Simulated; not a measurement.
# AsLa, PBE: a self-consistent calculation at fixed positions

Program: an electronic-structure code (development build), plane waves with its own PAW datasets. The cell is a known structure type with other elements put in, at an estimated volume. It was generated, and needn't be a real material.

## Input

Lengths are in Å, energies in eV and positions fractional. Keys for the starting density, mixing and convergence are left out.

```yaml
crystal:
  lattice:
    - [0.0, 3.036848, 3.036848]
    - [3.036848, 0.0, 3.036848]
    - [3.036848, 3.036848, 0.0]
  atoms:
    - { symbol: As, position: [0.0, 0.0, 0.0] }
    - { symbol: La, position: [0.5, 0.5, 0.5] }
kpoints:
  mp_grid: { grid: [5, 5, 5], shift: [0.0, 0.0, 0.0] }
magnetization:
  spin_polarized: false
scf:
  occupations: { method: gaussian, width: 0.1336 }
  lower_state_search: "off"
hamiltonian:
  pseudopotentials: { kind: paw }
  xc: pbe
basis:
  ecutwfc: 420
```

## Result

- Free energy: -11109.2995 eV per cell, -5554.6498 eV per atom (its zero depends on the PAW datasets)
- Energy extrapolated to zero smearing: -11109.2961 eV per cell
- Valence electrons: 26
- k-points at the start of the run: 10
- Spin: not polarised

Electrons near each atom are the smooth valence density's integral over a sphere (radii in Å: As 1.40, La 1.40). The spheres may overlap, only waves up to 11 Å⁻¹ are summed, and the values aren't ionic charges.

| Atom | Electrons |
|---|---|
| As 1 | 14.21 |
| La 2 | 8.21 |

Long-wave Fourier components of the smooth valence density, as its integral over the cell times exp(-iG·r), in electrons:

| h k l | d, Å | Re | Im |
|---|---|---|---|
| 1 1 1 | 3.507 | 6.09 | 0.00 |
| 0 0 1 | 3.507 | 6.09 | 0.00 |
| 0 1 0 | 3.507 | 6.09 | 0.00 |
| 1 0 0 | 3.507 | 6.09 | 0.00 |
| 0 1 1 | 3.037 | 14.3 | 0.00 |
| 1 0 1 | 3.037 | 14.3 | 0.00 |
| 1 1 0 | 3.037 | 14.3 | 0.00 |
| 1 2 1 | 2.147 | 9.46 | 0.00 |
| 2 1 1 | 2.147 | 9.46 | 0.00 |
| 0 1 -1 | 2.147 | 9.46 | 0.00 |
| 1 0 -1 | 2.147 | 9.46 | 0.00 |
| 1 1 2 | 2.147 | 9.46 | 0.00 |
| 1 -1 0 | 2.147 | 9.46 | 0.00 |
| 0 2 1 | 1.831 | 5.45 | 0.00 |

This state isn't known to be the ground state.
